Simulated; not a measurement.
# O2Nd2F2, a composed functional: a self-consistent calculation at fixed positions

Program: an electronic-structure code (development build), plane waves with its own PAW datasets. The cell is strained, with displaced atoms. It was generated, and needn't be a real material.

## Input

Lengths are in Å, energies in eV and positions fractional. Keys for the starting density, mixing and convergence are left out.

```yaml
crystal:
  lattice:
    - [1.931569, 3.22087, -0.015249]
    - [-1.982537, 3.250296, 0.045875]
    - [-0.084252, -2.127769, 6.549133]
  atoms:
    - { symbol: O, position: [0.128604, 0.126699, 0.363721] }
    - { symbol: O, position: [0.882824, 0.882139, 0.646517] }
    - { symbol: Nd, position: [0.233842, 0.236169, 0.719339] }
    - { symbol: Nd, position: [0.762115, 0.750649, 0.269714] }
    - { symbol: F, position: [0.371333, 0.367079, 0.10501] }
    - { symbol: F, position: [0.630796, 0.624926, 0.882753] }
kpoints:
  mp_grid: { grid: [6, 5, 3], shift: [0.0, 0.5, 0.5] }
magnetization:
  spin_polarized: false
scf:
  occupations: { method: methfessel_paxton, width: 0.0279 }
  lower_state_search: "off"
hamiltonian:
  pseudopotentials: { kind: paw }
  xc: { exchange: { rpw86: 0.34, pbe: 0.66 }, correlation: vwn5 }
basis:
  ecutwfc: 420
```

## Result

- Free energy: -17644.1085 eV per cell, -2940.6847 eV per atom (its zero depends on the PAW datasets)
- Energy extrapolated to zero smearing: -17644.1090 eV per cell
- Valence electrons: 54
- k-points at the start of the run: 46
- Spin: not polarised

Electrons near each atom are the smooth valence density's integral over a sphere (radii in Å: O 0.95, Nd 1.40, F 0.96). The spheres may overlap, only waves up to 11 Å⁻¹ are summed, and the values aren't ionic charges.

| Atom | Electrons |
|---|---|
| O 1 | 5.78 |
| O 2 | 5.79 |
| Nd 3 | 11.69 |
| Nd 4 | 11.62 |
| F 5 | 6.77 |
| F 6 | 6.78 |

Long-wave Fourier components of the smooth valence density, as its integral over the cell times exp(-iG·r), in electrons:

| h k l | d, Å | Re | Im |
|---|---|---|---|
| 0 0 1 | 6.557 | -0.67 | 0.52 |
| 0 1 0 | 3.340 | -0.26 | -0.36 |
| 0 0 2 | 3.278 | -13.9 | -0.67 |
| 1 0 0 | 3.267 | 0.37 | -0.17 |
| 1 1 -1 | 3.188 | -0.18 | -0.08 |
| 1 0 -1 | 3.171 | -13.9 | 0.34 |
| 0 1 -1 | 3.159 | -13.9 | -0.07 |
| 1 1 0 | 3.081 | -13.9 | -0.76 |
| 0 1 1 | 2.822 | -7.51 | 0.75 |
| 1 0 1 | 2.727 | -7.71 | 0.78 |
| 1 1 -2 | 2.692 | -7.50 | 0.44 |
| 1 0 -2 | 2.567 | 1.63 | -0.85 |
| 0 1 -2 | 2.521 | 2.03 | -0.64 |
| 1 1 1 | 2.510 | 2.55 | 1.22 |

This state isn't known to be the ground state.
